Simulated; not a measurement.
# Ag2O2Ni, ωPBEh: a self-consistent calculation at fixed positions

Program: an electronic-structure code (development build), plane waves with its own PAW datasets. The cell is strained, with displaced atoms. It was generated, and needn't be a real material.

## Input

Lengths are in Å, energies in eV and positions fractional. Keys for the starting density, mixing and convergence are left out.

```yaml
crystal:
  lattice:
    - [2.958831, -0.006253, -0.019978]
    - [-1.484831, 2.573827, -0.012674]
    - [-1.536261, 0.787929, 8.10524]
  atoms:
    - { symbol: Ag, position: [0.178199, 0.692463, 0.625899] }
    - { symbol: Ag, position: [0.742779, 0.162575, 0.34792] }
    - { symbol: O, position: [0.395204, 0.603657, 0.117002] }
    - { symbol: O, position: [0.565091, 0.418169, 0.90217] }
    - { symbol: Ni, position: [0.977131, 0.931334, 0.981325], spin: 2.0 }
kpoints:
  mp_grid: { grid: [7, 7, 3], shift: [0, 0, 0] }
magnetization:
  spin_polarized: true
scf:
  occupations: { method: fermi_dirac, width: 0.0135 }
hamiltonian:
  pseudopotentials: { kind: paw }
  xc: wpbeh
basis:
  ecutwfc: 420
```

## Result

- Free energy: -22150.8060 eV per cell, -4430.1612 eV per atom (its zero depends on the PAW datasets)
- Energy extrapolated to zero smearing: -22150.8058 eV per cell
- Valence electrons: 68
- k-points at the start of the run: 74
- Spin: collinear
- Total spin moment of the cell: about 1.0 μB

Electrons near each atom are the smooth valence density's integral over a sphere (radii in Å: Ag 1.40, O 0.95, Ni 1.38). The spheres may overlap, only waves up to 11 Å⁻¹ are summed, and the values aren't ionic charges. The spin moments are the program's own, from other spheres that don't overlap.

| Atom | Electrons | Spin moment, μB |
|---|---|---|
| Ag 1 | 18.01 | 0.00 |
| Ag 2 | 18.01 | -0.01 |
| O 3 | 5.62 | 0.01 |
| O 4 | 5.98 | 0.00 |
| Ni 5 | 19.38 | 0.85 |

Long-wave Fourier components of the smooth valence density, as the integral over the cell of the density times exp(-iG·r), in electrons:

| h k l | d, Å | Re | Im |
|---|---|---|---|
| 0 0 1 | 8.101 | 3.21 | -0.44 |
| 0 0 2 | 4.051 | 11.8 | 2.37 |
| 0 0 3 | 2.700 | 27.8 | 9.94 |
| 0 1 0 | 2.561 | 6.48 | 6.52 |
| 1 -1 -1 | 2.556 | 17.9 | -7.79 |
| 1 0 0 | 2.540 | 9.78 | 2.07 |
| 1 0 -1 | 2.515 | -9.41 | -3.31 |
| 1 -1 0 | 2.512 | -5.38 | 1.46 |
| 0 1 1 | 2.506 | -7.34 | -2.59 |
| 0 1 -1 | 2.382 | 17.4 | 9.08 |
| 1 -1 -2 | 2.369 | 13.4 | -11.1 |
| 1 0 1 | 2.341 | 16.1 | 6.64 |
| 1 0 -2 | 2.284 | 32.0 | 1.07 |
| 1 -1 1 | 2.269 | 33.9 | -3.18 |

This state isn't known to be the ground state.
